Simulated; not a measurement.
# Cl8Ga2Sc3Na, r2SCAN: a self-consistent calculation at fixed positions

Program: an electronic-structure code (development build), plane waves with its own PAW datasets. The cell is a known structure type with other elements put in, at an estimated volume, with no exact symmetry. It was generated, and needn't be a real material.

## Input

Lengths are in Å, energies in eV and positions fractional. Keys for the starting density, mixing and convergence are left out.

```yaml
crystal:
  lattice:
    - [7.90088106, -0.11596927, -0.04051332]
    - [-4.05087294, 6.99798027, -0.14104487]
    - [-0.03265198, -0.15011481, 6.39012998]
  atoms:
    - { symbol: Cl, position: [0.333925, 0.639104, 0.783072] }
    - { symbol: Cl, position: [0.695944, 0.305588, 0.219981] }
    - { symbol: Cl, position: [0.664837, 0.823963, 0.256073] }
    - { symbol: Cl, position: [0.164146, 0.85476, 0.224913] }
    - { symbol: Cl, position: [0.218519, 0.369777, 0.229372] }
    - { symbol: Cl, position: [0.83196, 0.615214, 0.760422] }
    - { symbol: Cl, position: [0.800951, 0.174562, 0.733411] }
    - { symbol: Cl, position: [0.362627, 0.187947, 0.788201] }
    - { symbol: Ga, position: [0.334408, 0.692501, 0.411918] }
    - { symbol: Ga, position: [0.67112, 0.386936, 0.585328] }
    - { symbol: Sc, position: [0.487912, 0.993836, 0.967593] }
    - { symbol: Sc, position: [0.012897, 0.512534, 0.972941] }
    - { symbol: Sc, position: [0.469322, 0.459086, 0.0434] }
    - { symbol: Na, position: [0.033443, 0.013915, 0.46638] }
kpoints:
  mp_grid: { grid: [3, 3, 3], shift: [0.0, 0.0, 0.5] }
magnetization:
  spin_polarized: false
scf:
  occupations: { method: cold, width: 0.0126 }
  lower_state_search: "off"
hamiltonian:
  pseudopotentials: { kind: paw }
  xc: r2scan
total_charge: 2
basis:
  ecutwfc: 500
```

## Result

- Free energy: -24188.0743 eV per cell, -1727.7196 eV per atom (its zero depends on the PAW datasets)
- Energy extrapolated to zero smearing: -24188.0740 eV per cell
- Valence electrons: 122
- k-points at the start of the run: 14
- Spin: not polarised

Electrons near each atom are the smooth valence density's integral over a sphere (radii in Å: Cl 1.28, Ga 1.40, Sc 1.40, Na 1.40). The spheres may overlap, only waves up to 11 Å⁻¹ are summed, and the values aren't ionic charges.

| Atom | Electrons |
|---|---|
| Cl 1 | 6.29 |
| Cl 2 | 6.25 |
| Cl 3 | 6.19 |
| Cl 4 | 6.22 |
| Cl 5 | 6.37 |
| Cl 6 | 6.51 |
| Cl 7 | 6.20 |
| Cl 8 | 6.29 |
| Ga 9 | 11.84 |
| Ga 10 | 12.46 |
| Sc 11 | 9.28 |
| Sc 12 | 9.37 |
| Sc 13 | 9.64 |
| Na 14 | 8.18 |

Long-wave Fourier components of the smooth valence density, as its integral over the cell times exp(-iG·r), in electrons:

| h k l | d, Å | Re | Im |
|---|---|---|---|
| 1 -1 0 | 6.951 | -13.7 | -5.11 |
| 0 1 0 | 6.932 | -17.2 | -0.98 |
| 1 0 0 | 6.777 | -15.8 | -3.82 |
| 0 0 1 | 6.385 | 4.25 | -1.25 |
| 0 1 -1 | 4.810 | -16.4 | 0.94 |
| 1 -1 1 | 4.734 | 3.20 | -6.35 |
| 1 0 -1 | 4.725 | 4.94 | -3.92 |
| 1 -1 -1 | 4.671 | -19.0 | 6.75 |
| 0 1 1 | 4.590 | 4.49 | -7.99 |
| 1 0 1 | 4.573 | -18.3 | -4.57 |
| 1 -2 0 | 4.041 | 18.6 | 7.45 |
| 2 -1 0 | 3.949 | 18.4 | -5.68 |
| 1 1 0 | 3.938 | 19.7 | -0.64 |
| 2 -2 0 | 3.476 | 1.87 | -4.74 |

This state isn't known to be the ground state.
